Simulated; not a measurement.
# SnPtHf, a composed functional: a self-consistent calculation at fixed positions

Program: an electronic-structure code (development build), plane waves with its own PAW datasets. The cell is a known structure type with other elements put in, then strained and with its atoms displaced. It was generated, and needn't be a real material.

## Input

Lengths are in Å, energies in eV and positions fractional. Keys for the starting density, mixing and convergence are left out.

```yaml
crystal:
  lattice:
    - [-0.226478, 3.397527, 3.392821]
    - [2.971768, 0.012936, 3.153407]
    - [3.099984, 3.28633, -0.115281]
  atoms:
    - { symbol: Sn, position: [0.006584, 0.987123, 0.999631] }
    - { symbol: Pt, position: [0.231848, 0.266931, 0.248543] }
    - { symbol: Hf, position: [0.494514, 0.513221, 0.498094] }
kpoints:
  mp_grid: { grid: [3, 3, 3], shift: [0, 0, 0] }
magnetization:
  spin_polarized: false
scf:
  occupations: { method: fermi_dirac }
hamiltonian:
  pseudopotentials: { kind: paw }
  xc:
    exchange: pbe
    correlation: pbe
    exx: { coeff: 0.262, omega: 0.127 }
basis:
  ecutwfc: 420
```

## Result

The hybrid ran on the mesh above. Its free energy and density were then corrected to a 5×5×5 mesh, by adding the change that a PBE run showed between the two meshes.

- Free energy: -34278.3798 eV per cell, -11426.1266 eV per atom (its zero depends on the PAW datasets)
- Valence electrons: 58
- k-points at the start of the run: 14
- Spin: not polarised

Electrons near each atom are the smooth valence density's integral over a sphere (radii in Å: Sn 1.40, Pt 1.40, Hf 1.40). The spheres may overlap, only waves up to 11 Å⁻¹ are summed, and the values aren't ionic charges.

| Atom | Electrons |
|---|---|
| Sn 1 | 12.34 |
| Pt 2 | 17.20 |
| Hf 3 | 23.73 |

Long-wave Fourier components of the smooth valence density, as the integral over the cell of the density times exp(-iG·r), in electrons:

| h k l | d, Å | Re | Im |
|---|---|---|---|
| 1 0 0 | 3.996 | -8.58 | -14.5 |
| 0 0 1 | 3.824 | -9.88 | -13.4 |
| 1 1 1 | 3.635 | -10.0 | 13.8 |
| 0 1 0 | 3.623 | -11.2 | -10.2 |
| 1 0 1 | 3.333 | 15.4 | -0.91 |
| 1 1 0 | 3.314 | 15.3 | -0.62 |
| 0 1 1 | 3.134 | 14.8 | 0.52 |
| 1 0 -1 | 2.412 | 29.5 | 0.92 |
| 2 1 1 | 2.392 | 29.3 | 1.04 |
| 1 -1 0 | 2.315 | 28.0 | 2.61 |
| 0 1 -1 | 2.310 | 28.1 | -1.75 |
| 1 1 2 | 2.253 | 27.4 | 0.11 |
| 1 2 1 | 2.163 | 25.9 | -1.51 |
| 2 1 0 | 2.080 | -8.02 | 6.75 |

This state isn't known to be the ground state.
